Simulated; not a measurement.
# La3Te, r2SCAN: a self-consistent calculation at fixed positions

Program: an electronic-structure code (development build), plane waves with its own PAW datasets. The cell is a crystal's, with a point defect. It was generated, and needn't be a real material.

## Input

Lengths are in Å, energies in eV and positions fractional. Keys for the starting density, mixing and convergence are left out.

```yaml
crystal:
  lattice:
    - [5.316941, -0.033552, 0.044319]
    - [-0.033552, 5.338571, 0.017586]
    - [0.044319, 0.017586, 5.271217]
  atoms:
    - { symbol: La, position: [0.001075, 0.489085, 0.515121] }
    - { symbol: La, position: [0.491219, 0.01574, 0.487203] }
    - { symbol: La, position: [0.482282, 0.516687, 0.966924] }
    - { symbol: Te, position: [0.035656, 0.987462, 0.037043] }
kpoints:
  mp_grid: { grid: [4, 4, 4], shift: [0.0, 0.5, 0.0] }
magnetization:
  spin_polarized: false
scf:
  occupations: { method: methfessel_paxton, width: 0.0166 }
  lower_state_search: "off"
hamiltonian:
  pseudopotentials: { kind: paw }
  xc: r2scan
basis:
  ecutwfc: 500
```

## Result

- Free energy: -25791.1473 eV per cell, -6447.7868 eV per atom (its zero depends on the PAW datasets)
- Energy extrapolated to zero smearing: -25791.1472 eV per cell
- Valence electrons: 49
- k-points at the start of the run: 32
- Spin: not polarised

Electrons near each atom are the smooth valence density's integral over a sphere (radii in Å: La 1.40, Te 1.40). The spheres may overlap, only waves up to 11 Å⁻¹ are summed, and the values aren't ionic charges.

| Atom | Electrons |
|---|---|
| La 1 | 8.24 |
| La 2 | 8.23 |
| La 3 | 8.24 |
| Te 4 | 14.06 |

Long-wave Fourier components of the smooth valence density, as its integral over the cell times exp(-iG·r), in electrons:

| h k l | d, Å | Re | Im |
|---|---|---|---|
| 0 1 0 | 5.338 | 5.43 | 0.58 |
| 1 0 0 | 5.316 | 5.21 | -4.32 |
| 0 0 1 | 5.271 | 5.01 | -1.39 |
| 1 -1 0 | 3.791 | 5.28 | -2.58 |
| 1 0 1 | 3.775 | 4.94 | -5.35 |
| 0 1 1 | 3.763 | 5.73 | -2.32 |
| 1 1 0 | 3.743 | 5.75 | -1.68 |
| 0 1 -1 | 3.738 | 5.58 | 6.94 |
| 1 0 -1 | 3.712 | 5.89 | -0.01 |
| 1 -1 1 | 3.088 | 20.1 | -2.92 |
| 1 1 1 | 3.076 | 21.1 | -2.63 |
| 1 -1 -1 | 3.067 | 21.8 | -0.24 |
| 1 1 -1 | 3.028 | 21.3 | 0.15 |
| 0 2 0 | 2.669 | 17.5 | 0.52 |

This state isn't known to be the ground state.
